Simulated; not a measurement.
# Co4Er4Ge4, a composed functional: a self-consistent calculation at fixed positions

Program: an electronic-structure code (development build), plane waves with its own PAW datasets. The cell is a known structure type with other elements put in, at an estimated volume. It was generated, and needn't be a real material.

## Input

Lengths are in Å, energies in eV and positions fractional. Keys for the starting density, mixing and convergence are left out.

```yaml
crystal:
  lattice:
    - [6.883383, 0.0, 0.0]
    - [0.0, 4.290798, 0.0]
    - [0.0, 0.0, 7.198693]
  atoms:
    - { symbol: Co, position: [0.34547, 0.25, 0.43771] }
    - { symbol: Co, position: [0.15453, 0.75, 0.93771] }
    - { symbol: Co, position: [0.84547, 0.25, 0.06229] }
    - { symbol: Co, position: [0.65453, 0.75, 0.56229] }
    - { symbol: Er, position: [0.00745, 0.25, 0.6919] }
    - { symbol: Er, position: [0.49255, 0.75, 0.1919] }
    - { symbol: Er, position: [0.50745, 0.25, 0.8081] }
    - { symbol: Er, position: [0.99255, 0.75, 0.3081] }
    - { symbol: Ge, position: [0.20722, 0.25, 0.10653] }
    - { symbol: Ge, position: [0.29278, 0.75, 0.60653] }
    - { symbol: Ge, position: [0.70722, 0.25, 0.39347] }
    - { symbol: Ge, position: [0.79278, 0.75, 0.89347] }
kpoints:
  mp_grid: { grid: [3, 4, 3], shift: [0.0, 0.0, 0.0] }
magnetization:
  spin_polarized: false
scf:
  occupations: { method: fermi_dirac, width: 0.013 }
  lower_state_search: standard
hamiltonian:
  pseudopotentials: { kind: paw }
  xc: { exchange: r2scan, correlation: pbesol }
basis:
  ecutwfc: 500
```

## Result

- Free energy: -86212.2603 eV per cell, -7184.3550 eV per atom (its zero depends on the PAW datasets)
- Energy extrapolated to zero smearing: -86212.2220 eV per cell
- Valence electrons: 212
- k-points at the start of the run: 19 (the crystal's symmetry wasn't imposed)
- Spin: not polarised

Electrons near each atom are the smooth valence density's integral over a sphere (radii in Å: Co 1.39, Er 1.40, Ge 1.40). The spheres may overlap, only waves up to 11 Å⁻¹ are summed, and the values aren't ionic charges.

| Atom | Electrons |
|---|---|
| Co 1 | 16.73 |
| Co 2 | 16.73 |
| Co 3 | 16.73 |
| Co 4 | 16.73 |
| Er 5 | 19.99 |
| Er 6 | 19.99 |
| Er 7 | 19.99 |
| Er 8 | 19.99 |
| Ge 9 | 13.25 |
| Ge 10 | 13.25 |
| Ge 11 | 13.25 |
| Ge 12 | 13.25 |

Long-wave Fourier components of the smooth valence density, as its integral over the cell times exp(-iG·r), in electrons:

| h k l | d, Å | Re | Im |
|---|---|---|---|
| 1 0 1 | 4.975 | 15.4 | 0.01 |
| 1 0 -1 | 4.975 | 15.4 | 0.01 |
| 0 1 1 | 3.686 | 13.0 | 0.00 |
| 0 1 -1 | 3.686 | -13.0 | 0.00 |
| 0 0 2 | 3.599 | 0.68 | 0.00 |
| 2 0 0 | 3.442 | 6.99 | -0.03 |
| 1 1 1 | 3.249 | 10.5 | 0.00 |
| 1 1 -1 | 3.249 | 10.5 | 0.00 |
| 1 -1 1 | 3.249 | -10.5 | 0.00 |
| 1 -1 -1 | 3.249 | -10.5 | 0.00 |
| 1 0 2 | 3.190 | -9.34 | 0.00 |
| 1 0 -2 | 3.190 | 9.34 | 0.00 |
| 2 0 1 | 3.105 | 10.9 | 0.00 |
| 2 0 -1 | 3.105 | -10.9 | 0.00 |

This state isn't known to be the ground state.
